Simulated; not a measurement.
# Se2Hg, a composed functional: a self-consistent calculation at fixed positions

Program: an electronic-structure code (development build), plane waves with its own PAW datasets. The cell is a known structure type with other elements put in, at an estimated volume. It was generated, and needn't be a real material.

## Input

Lengths are in Å, energies in eV and positions fractional. Keys for the starting density, mixing and convergence are left out.

```yaml
crystal:
  lattice:
    - [3.415821, 0.0, 0.0]
    - [-1.70791, 2.958192, 0.0]
    - [-1.70791, 0.986064, 6.707128]
  atoms:
    - { symbol: Se, position: [0.7497, 0.2503, 0.249] }
    - { symbol: Hg, position: [0.3333, 0.6667, 0.0] }
    - { symbol: Se, position: [0.5833, 0.4167, 0.75] }
kpoints:
  mp_grid: { grid: [6, 6, 3], shift: [0.0, 0.0, 0.0] }
magnetization:
  spin_polarized: false
scf:
  occupations: { method: tetrahedron }
  lower_state_search: "off"
hamiltonian:
  pseudopotentials: { kind: paw }
  xc: { exchange: { pbe: 0.75, rpbe: 0.25 }, correlation: lda }
basis:
  ecutwfc: 420
```

## Result

- Free energy: -24926.3342 eV per cell, -8308.7781 eV per atom (its zero depends on the PAW datasets)
- Valence electrons: 52
- k-points at the start of the run: 34
- Spin: not polarised

Electrons near each atom are the smooth valence density's integral over a sphere (radii in Å: Se 1.40, Hg 1.40). The spheres may overlap, only waves up to 11 Å⁻¹ are summed, and the values aren't ionic charges.

| Atom | Electrons |
|---|---|
| Se 1 | 15.01 |
| Hg 2 | 18.97 |
| Se 3 | 15.01 |

Long-wave Fourier components of the smooth valence density, as its integral over the cell times exp(-iG·r), in electrons:

| h k l | d, Å | Re | Im |
|---|---|---|---|
| 0 0 1 | 6.707 | 18.0 | 0.00 |
| 0 0 2 | 3.354 | -9.65 | -0.14 |
| 1 0 0 | 2.927 | -15.4 | 5.49 |
| 0 1 0 | 2.927 | -15.4 | -5.49 |
| 1 -1 -1 | 2.927 | -15.4 | -5.49 |
| 1 0 -1 | 2.838 | -11.2 | -1.16 |
| 0 1 1 | 2.838 | -11.2 | 1.16 |
| 1 -1 0 | 2.838 | -11.2 | 1.17 |
| 1 0 1 | 2.550 | -0.54 | -17.6 |
| 0 1 -1 | 2.550 | -0.54 | 17.6 |
| 1 -1 -2 | 2.550 | -0.55 | 17.6 |
| 0 1 2 | 2.384 | 2.86 | 22.3 |
| 1 0 -2 | 2.384 | 2.86 | -22.3 |
| 1 -1 1 | 2.384 | 2.86 | 22.3 |

This state isn't known to be the ground state.
